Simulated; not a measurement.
# Cu2Tb2Si2, HSE06: a self-consistent calculation at fixed positions

Program: an electronic-structure code (development build), plane waves with its own PAW datasets. The cell is a known structure type with other elements put in, at an estimated volume. It was generated, and needn't be a real material.

## Input

Lengths are in Å, energies in eV and positions fractional. Keys for the starting density, mixing and convergence are left out.

```yaml
crystal:
  lattice:
    - [4.01552064, 0.0, 0.0]
    - [0.0, 4.01552064, 0.0]
    - [0.0, 0.0, 7.58244581]
  atoms:
    - { symbol: Cu, position: [0.75, 0.25, 0.0], spin: 1.0 }
    - { symbol: Cu, position: [0.25, 0.75, 0.0], spin: 1.0 }
    - { symbol: Tb, position: [0.25, 0.25, 0.651], spin: 6.0 }
    - { symbol: Tb, position: [0.75, 0.75, 0.349], spin: 6.0 }
    - { symbol: Si, position: [0.25, 0.25, 0.244] }
    - { symbol: Si, position: [0.75, 0.75, 0.756] }
kpoints:
  mp_grid: { grid: [5, 5, 3], shift: [0, 0, 0] }
magnetization:
  spin_polarized: true
scf:
  occupations: { method: cold, width: 0.0221 }
hamiltonian:
  pseudopotentials: { kind: paw }
  xc: hse06
basis:
  ecutwfc: 420
```

## Result

- Free energy: -34414.7566 eV per cell, -5735.7928 eV per atom (its zero depends on the PAW datasets)
- Energy extrapolated to zero smearing: -34414.7566 eV per cell
- Valence electrons: 84
- k-points at the start of the run: 12
- Spin: collinear
- Total spin moment of the cell: about 12.4 μB

Electrons near each atom are the smooth valence density's integral over a sphere (radii in Å: Cu 1.40, Tb 1.40, Si 1.40). The spheres may overlap, only waves up to 11 Å⁻¹ are summed, and the values aren't ionic charges. The spin moments are the program's own, from other spheres that don't overlap.

| Atom | Electrons | Spin moment, μB |
|---|---|---|
| Cu 1 | 18.30 | -0.03 |
| Cu 2 | 18.30 | -0.03 |
| Tb 3 | 16.67 | 6.12 |
| Tb 4 | 16.67 | 6.12 |
| Si 5 | 3.31 | -0.08 |
| Si 6 | 3.31 | -0.08 |

Long-wave Fourier components of the smooth valence density, as the integral over the cell of the density times exp(-iG·r), in electrons:

| h k l | d, Å | Re | Im |
|---|---|---|---|
| 0 0 1 | 7.582 | 16.5 | 0.00 |
| 0 0 2 | 3.791 | 19.5 | 0.00 |
| 0 1 1 | 3.549 | 17.6 | 0.00 |
| 0 1 -1 | 3.549 | -17.6 | 0.00 |
| 1 0 1 | 3.549 | 17.6 | 0.00 |
| 1 0 -1 | 3.549 | -17.6 | 0.00 |
| 1 1 0 | 2.839 | 4.93 | 0.00 |
| 1 -1 0 | 2.839 | -4.93 | 0.00 |
| 0 1 2 | 2.757 | -20.3 | 0.00 |
| 0 1 -2 | 2.757 | 20.3 | 0.00 |
| 1 0 2 | 2.757 | -20.3 | 0.00 |
| 1 0 -2 | 2.757 | 20.3 | 0.00 |
| 1 1 1 | 2.659 | 39.6 | 0.00 |
| 1 1 -1 | 2.659 | 39.6 | 0.00 |

This state isn't known to be the ground state. A hybrid can settle in a wrong state on a partly filled d or f shell, so these values are doubtful.
